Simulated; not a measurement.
# Lu2Rh4, r2SCAN: a self-consistent calculation at fixed positions

Program: an electronic-structure code (development build), plane waves with its own PAW datasets. The cell is a known structure type with other elements put in, at an estimated volume. It was generated, and needn't be a real material.

## Input

Lengths are in Å, energies in eV and positions fractional. Keys for the starting density, mixing and convergence are left out.

```yaml
crystal:
  lattice:
    - [0.0, 3.693079, 3.693079]
    - [3.693079, 0.0, 3.693079]
    - [3.693079, 3.693079, 0.0]
  atoms:
    - { symbol: Lu, position: [0.0, 0.0, 0.0] }
    - { symbol: Lu, position: [0.25, 0.25, 0.25] }
    - { symbol: Rh, position: [0.625, 0.625, 0.625] }
    - { symbol: Rh, position: [0.125, 0.625, 0.625] }
    - { symbol: Rh, position: [0.625, 0.625, 0.125] }
    - { symbol: Rh, position: [0.625, 0.125, 0.625] }
kpoints:
  mp_grid: { grid: [4, 4, 4], shift: [0.0, 0.0, 0.0] }
magnetization:
  spin_polarized: true
  magnetic_field: 2.16
scf:
  occupations: { method: fermi_dirac }
hamiltonian:
  pseudopotentials: { kind: paw }
  xc: r2scan
basis:
  ecutwfc: 500
```

## Result

- Free energy: -55153.1830 eV per cell, -9192.1972 eV per atom (its zero depends on the PAW datasets)
- Energy extrapolated to zero smearing: -55153.1106 eV per cell
- Valence electrons: 118
- k-points at the start of the run: 8
- Spin: collinear, with every site's spin moment under 0.01 μB

Electrons near each atom are the smooth valence density's integral over a sphere (radii in Å: Lu 1.40, Rh 1.40). The spheres may overlap, only waves up to 11 Å⁻¹ are summed, and the values aren't ionic charges.

| Atom | Electrons |
|---|---|
| Lu 1 | 22.94 |
| Lu 2 | 22.94 |
| Rh 3 | 16.52 |
| Rh 4 | 16.52 |
| Rh 5 | 16.52 |
| Rh 6 | 16.52 |

Long-wave Fourier components of the smooth valence density, as the integral over the cell of the density times exp(-iG·r), in electrons:

| h k l | d, Å | Re | Im |
|---|---|---|---|
| 0 1 0 | 4.264 | 1.29 | -1.29 |
| 1 0 0 | 4.264 | 1.29 | -1.29 |
| 0 0 1 | 4.264 | 1.29 | -1.29 |
| 1 1 1 | 4.264 | 1.29 | 1.29 |
| 1 -1 0 | 2.611 | 31.3 | 0.00 |
| 0 1 -1 | 2.611 | 31.3 | 0.00 |
| 1 0 -1 | 2.611 | 31.3 | 0.00 |
| 1 2 1 | 2.611 | 31.3 | 0.00 |
| 2 1 1 | 2.611 | 31.3 | 0.00 |
| 1 1 2 | 2.611 | 31.3 | 0.00 |
| 1 -1 1 | 2.227 | 24.9 | -24.9 |
| 1 -1 -1 | 2.227 | 24.9 | 24.9 |
| 0 2 1 | 2.227 | 24.9 | 24.9 |
| 1 1 -1 | 2.227 | 24.9 | -24.9 |

This state isn't known to be the ground state.
